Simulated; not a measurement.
# TbRhBe4Cu4, r2SCAN: a self-consistent calculation at fixed positions

Program: an electronic-structure code (development build), plane waves with its own PAW datasets. The cell is a stack of two films. It was generated, and needn't be a real material.

## Input

Lengths are in Å, energies in eV and positions fractional. Keys for the starting density, mixing and convergence are left out.

```yaml
crystal:
  lattice:
    - [3.028612, -0.013305, 0.001572]
    - [0.013305, -3.059074, -0.006931]
    - [0.006956, 0.030669, 13.419564]
  atoms:
    - { symbol: Tb, position: [0.376286, 0.742864, 0.241558] }
    - { symbol: Rh, position: [0.88653, 0.237803, 0.077677] }
    - { symbol: Be, position: [0.985153, 0.785855, 0.379672] }
    - { symbol: Be, position: [0.978887, 0.751679, 0.554683] }
    - { symbol: Be, position: [0.944611, 0.754024, 0.701603] }
    - { symbol: Be, position: [0.918922, 0.787041, 0.855307] }
    - { symbol: Cu, position: [0.437979, 0.248431, 0.477161] }
    - { symbol: Cu, position: [0.436975, 0.274911, 0.634958] }
    - { symbol: Cu, position: [0.46779, 0.2972, 0.783669] }
    - { symbol: Cu, position: [0.463833, 0.235625, 0.942571] }
kpoints:
  mp_grid: { grid: [6, 6, 2], shift: [0.0, 0.5, 0.0] }
magnetization:
  spin_polarized: false
scf:
  occupations: { method: fermi_dirac }
  lower_state_search: standard
hamiltonian:
  pseudopotentials: { kind: paw }
  xc: r2scan
basis:
  ecutwfc: 500
```

## Result

- Free energy: -43259.4901 eV per cell, -4325.9490 eV per atom (its zero depends on the PAW datasets)
- Energy extrapolated to zero smearing: -43259.3926 eV per cell
- Valence electrons: 120
- k-points at the start of the run: 36
- Spin: not polarised

Electrons near each atom are the smooth valence density's integral over a sphere (radii in Å: Tb 1.40, Rh 1.40, Be 1.31, Cu 1.40). The spheres may overlap, only waves up to 11 Å⁻¹ are summed, and the values aren't ionic charges.

| Atom | Electrons |
|---|---|
| Tb 1 | 17.12 |
| Rh 2 | 16.24 |
| Be 3 | 2.05 |
| Be 4 | 2.21 |
| Be 5 | 2.36 |
| Be 6 | 2.07 |
| Cu 7 | 18.90 |
| Cu 8 | 19.53 |
| Cu 9 | 19.46 |
| Cu 10 | 19.05 |

Long-wave Fourier components of the smooth valence density, as its integral over the cell times exp(-iG·r), in electrons:

| h k l | d, Å | Re | Im |
|---|---|---|---|
| 0 0 1 | 13.419 | 3.62 | 12.7 |
| 0 0 2 | 6.710 | 3.57 | -6.90 |
| 0 0 3 | 4.473 | -4.28 | 4.47 |
| 0 0 4 | 3.355 | 16.9 | 7.17 |
| 0 1 0 | 3.059 | -4.48 | -54.6 |
| 1 0 0 | 3.029 | -53.5 | -17.9 |
| 0 1 -1 | 2.985 | -30.8 | 3.14 |
| 0 1 1 | 2.979 | 35.5 | -7.45 |
| 1 0 1 | 2.955 | 14.0 | -10.7 |
| 1 0 -1 | 2.954 | 9.40 | 33.1 |
| 0 1 -2 | 2.788 | 8.45 | -27.7 |
| 0 1 2 | 2.779 | 3.56 | -25.5 |
| 1 0 2 | 2.761 | 6.98 | -3.98 |
| 1 0 -2 | 2.759 | -0.69 | 17.4 |

This state isn't known to be the ground state.
